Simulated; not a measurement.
# Co2B6AlV, BLYP: a self-consistent calculation at fixed positions

Program: an electronic-structure code (development build), plane waves with its own PAW datasets. The cell is a crystal's, with a point defect. It was generated, and needn't be a real material.

## Input

Lengths are in Å, energies in eV and positions fractional. Keys for the starting density, mixing and convergence are left out.

```yaml
crystal:
  lattice:
    - [3.020006, -0.009154, 0.014807]
    - [1.536427, -8.859429, 0.046615]
    - [-0.014515, 0.013316, -2.979002]
  atoms:
    - { symbol: Co, position: [0.17464, 0.594013, 0.753288] }
    - { symbol: Co, position: [0.799767, 0.405028, 0.260541] }
    - { symbol: B, position: [0.625892, 0.701505, 0.753745] }
    - { symbol: B, position: [0.335328, 0.316502, 0.234092] }
    - { symbol: Al, position: [0.903076, 0.153627, 0.753446] }
    - { symbol: V, position: [0.085071, 0.846921, 0.221524] }
    - { symbol: B, position: [0.291793, 0.352221, 0.754016] }
    - { symbol: B, position: [0.712443, 0.643564, 0.252108] }
    - { symbol: B, position: [0.528775, 0.938376, 0.681162] }
    - { symbol: B, position: [0.450944, 0.039293, 0.286041] }
kpoints:
  mp_grid: { grid: [6, 2, 6], shift: [0.5, 0.5, 0.5] }
magnetization:
  spin_polarized: false
scf:
  occupations: { method: methfessel_paxton, width: 0.049 }
  lower_state_search: "off"
hamiltonian:
  pseudopotentials: { kind: paw }
  xc: blyp
basis:
  ecutwfc: 420
```

## Result

- Free energy: -14663.0185 eV per cell, -1466.3018 eV per atom (its zero depends on the PAW datasets)
- Energy extrapolated to zero smearing: -14663.0186 eV per cell
- Valence electrons: 68
- k-points at the start of the run: 36
- Spin: not polarised

Electrons near each atom are the smooth valence density's integral over a sphere (radii in Å: Co 1.39, B 1.15, Al 1.40, V 1.40). The spheres may overlap, only waves up to 11 Å⁻¹ are summed, and the values aren't ionic charges.

| Atom | Electrons |
|---|---|
| Co 1 | 18.03 |
| Co 2 | 18.23 |
| B 3 | 4.17 |
| B 4 | 4.58 |
| Al 5 | 2.45 |
| V 6 | 12.76 |
| B 7 | 3.86 |
| B 8 | 3.73 |
| B 9 | 3.48 |
| B 10 | 3.48 |

Long-wave Fourier components of the smooth valence density, as its integral over the cell times exp(-iG·r), in electrons:

| h k l | d, Å | Re | Im |
|---|---|---|---|
| 0 1 0 | 8.854 | -18.7 | 8.34 |
| 0 2 0 | 4.427 | 6.01 | 9.37 |
| 1 1 0 | 2.980 | 6.81 | 3.24 |
| 0 0 1 | 2.979 | 0.14 | -7.85 |
| 1 0 0 | 2.974 | 11.9 | -3.66 |
| 0 3 0 | 2.951 | 3.79 | 2.04 |
| 0 1 -1 | 2.831 | 8.47 | 5.86 |
| 0 1 1 | 2.816 | -7.82 | -2.90 |
| 1 2 0 | 2.695 | -12.8 | 5.53 |
| 1 -1 0 | 2.682 | -16.8 | -8.68 |
| 0 2 -1 | 2.482 | -27.3 | -1.85 |
| 0 2 1 | 2.461 | 24.5 | 2.24 |
| 1 3 0 | 2.305 | 13.7 | 6.28 |
| 1 -2 0 | 2.291 | 13.5 | -2.47 |

This state isn't known to be the ground state.
